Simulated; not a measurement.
# ZnAgF3Mn, PBE +U: a self-consistent calculation at fixed positions

Program: an electronic-structure code (development build), plane waves with its own PAW datasets. The cell is a crystal's, with a point defect. It was generated, and needn't be a real material.

## Input

Lengths are in Å, energies in eV and positions fractional. Keys for the starting density, mixing and convergence are left out.

```yaml
crystal:
  lattice:
    - [4.106767, -0.062224, 0.004778]
    - [-0.062224, 4.15, -0.016338]
    - [0.004778, -0.016338, 4.072743]
  atoms:
    - { symbol: Zn, position: [0.491807, 0.500594, 0.499637] }
    - { symbol: Ag, position: [0.994983, 0.999251, 0.000895] }
    - { symbol: F, position: [0.505207, 0.500899, 0.008213] }
    - { symbol: F, position: [0.991926, 0.491832, 0.503237] }
    - { symbol: F, position: [0.502881, 0.997364, 0.505026] }
    - { symbol: Mn, position: [0.837798, 0.148263, 0.504926] }
kpoints:
  mp_grid: { grid: [5, 4, 5], shift: [0.5, 0.0, 0.5] }
magnetization:
  spin_polarized: true
scf:
  occupations: { method: fermi_dirac }
hamiltonian:
  pseudopotentials: { kind: paw }
  xc: pbe
  hubbard:
    projectors: all-electron-ortho-atomic
    sites: [{ species: Mn, l: d, u_eff: 6.14 }]
basis:
  ecutwfc: 420
```

## Result

- Free energy: -17220.9789 eV per cell, -2870.1631 eV per atom (its zero depends on the PAW datasets)
- Energy extrapolated to zero smearing: -17220.9733 eV per cell
- Valence electrons: 67
- k-points at the start of the run: 51
- Spin: collinear
- Total spin moment of the cell: about 3.1 μB

Electrons near each atom are the smooth valence density's integral over a sphere (radii in Å: Zn 1.40, Ag 1.40, F 0.96, Mn 1.40). The spheres may overlap, only waves up to 11 Å⁻¹ are summed, and the values aren't ionic charges. The spin moments are the program's own, from other spheres that don't overlap.

| Atom | Electrons | Spin moment, μB |
|---|---|---|
| Zn 1 | 11.91 | 0.00 |
| Ag 2 | 18.32 | 0.05 |
| F 3 | 6.70 | -0.01 |
| F 4 | 7.04 | 0.03 |
| F 5 | 7.13 | 0.03 |
| Mn 6 | 18.69 | 2.01 |

Eigenvalues of the Hubbard occupation matrices (spin up; spin down):

- Mn 6 3d: 0.51 0.96 0.97 0.97 0.99; 0.06 0.09 0.12 0.28 0.88

Long-wave Fourier components of the smooth valence density, as its integral over the cell times exp(-iG·r), in electrons:

| h k l | d, Å | Re | Im |
|---|---|---|---|
| 0 1 0 | 4.149 | 6.63 | -9.92 |
| 1 0 0 | 4.105 | 5.72 | 11.0 |
| 0 0 1 | 4.073 | -12.5 | 0.26 |
| 1 -1 0 | 2.963 | 11.7 | 10.5 |
| 0 1 -1 | 2.918 | 8.87 | 8.00 |
| 0 1 1 | 2.895 | 9.34 | 8.91 |
| 1 0 1 | 2.894 | 9.54 | -7.75 |
| 1 0 -1 | 2.888 | 10.1 | -8.41 |
| 1 1 0 | 2.875 | 25.5 | 1.01 |
| 1 -1 1 | 2.404 | 20.3 | -9.21 |
| 1 -1 -1 | 2.388 | 20.7 | -7.84 |
| 1 1 -1 | 2.353 | 7.93 | -0.20 |
| 1 1 1 | 2.344 | 7.84 | -0.76 |
| 0 2 0 | 2.074 | 25.7 | -7.01 |

This state isn't known to be the ground state.
